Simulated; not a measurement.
# Rb2GeAgPd4Al2Ca4, PBE: a self-consistent calculation at fixed positions

Program: an electronic-structure code (development build), plane waves with its own PAW datasets. The cell is a stack of two films. It was generated, and needn't be a real material.

## Input

Lengths are in Å, energies in eV and positions fractional. Keys for the starting density, mixing and convergence are left out.

```yaml
crystal:
  lattice:
    - [5.708485, 0.011109, 0.014303]
    - [-2.844608, 4.929724, -0.026569]
    - [0.031903, -0.049941, 12.808087]
  atoms:
    - { symbol: Rb, position: [0.432271, 0.969161, 0.129847] }
    - { symbol: Rb, position: [0.088079, 0.294451, 0.21669] }
    - { symbol: Ge, position: [0.757176, 0.636709, 0.041302] }
    - { symbol: Ag, position: [0.75372, 0.638286, 0.303326] }
    - { symbol: Pd, position: [0.515428, 0.924779, 0.725306] }
    - { symbol: Pd, position: [0.184056, 0.24673, 0.426974] }
    - { symbol: Pd, position: [0.997136, 0.421011, 0.732641] }
    - { symbol: Pd, position: [0.157668, 0.750103, 0.417445] }
    - { symbol: Al, position: [0.331869, 0.583124, 0.572357] }
    - { symbol: Al, position: [0.173139, 0.750639, 0.882767] }
    - { symbol: Ca, position: [0.676541, 0.24972, 0.51024] }
    - { symbol: Ca, position: [0.009645, 0.924285, 0.640017] }
    - { symbol: Ca, position: [0.833364, 0.086064, 0.944318] }
    - { symbol: Ca, position: [0.499525, 0.421949, 0.814644] }
kpoints:
  mp_grid: { grid: [4, 4, 2], shift: [0.5, 0.0, 0.0] }
magnetization:
  spin_polarized: false
scf:
  occupations: { method: cold, width: 0.0631 }
  lower_state_search: "off"
hamiltonian:
  pseudopotentials: { kind: paw }
  xc: pbe
basis:
  ecutwfc: 420
```

## Result

- Free energy: -54658.3129 eV per cell, -3904.1652 eV per atom (its zero depends on the PAW datasets)
- Energy extrapolated to zero smearing: -54658.3111 eV per cell
- Valence electrons: 169
- k-points at the start of the run: 16
- Spin: not polarised

Electrons near each atom are the smooth valence density's integral over a sphere (radii in Å: Rb 1.40, Ge 1.40, Ag 1.40, Pd 1.40, Al 1.40, Ca 1.40). The spheres may overlap, only waves up to 11 Å⁻¹ are summed, and the values aren't ionic charges.

| Atom | Electrons |
|---|---|
| Rb 1 | 7.50 |
| Rb 2 | 7.52 |
| Ge 3 | 12.77 |
| Ag 4 | 17.99 |
| Pd 5 | 17.31 |
| Pd 6 | 17.26 |
| Pd 7 | 17.33 |
| Pd 8 | 17.26 |
| Al 9 | 2.11 |
| Al 10 | 1.98 |
| Ca 11 | 8.43 |
| Ca 12 | 8.45 |
| Ca 13 | 8.51 |
| Ca 14 | 8.46 |

Long-wave Fourier components of the smooth valence density, as its integral over the cell times exp(-iG·r), in electrons:

| h k l | d, Å | Re | Im |
|---|---|---|---|
| 0 0 1 | 12.808 | -24.2 | 5.91 |
| 0 0 2 | 6.404 | -13.7 | 15.3 |
| 1 0 0 | 4.950 | 15.5 | 7.37 |
| 0 1 0 | 4.935 | -8.15 | 7.11 |
| 1 -1 0 | 4.933 | -3.79 | -4.00 |
| 1 0 1 | 4.618 | -15.6 | 18.5 |
| 0 1 -1 | 4.617 | -11.9 | -4.42 |
| 1 0 -1 | 4.617 | -12.2 | 34.5 |
| 1 -1 1 | 4.616 | -13.4 | -21.4 |
| 0 1 1 | 4.593 | 10.1 | 14.7 |
| 1 -1 -1 | 4.591 | 26.5 | 31.8 |
| 0 0 3 | 4.269 | 16.4 | -43.2 |
| 0 1 -2 | 3.924 | 7.75 | 8.72 |
| 1 -1 2 | 3.924 | 15.7 | 0.35 |

This state isn't known to be the ground state.
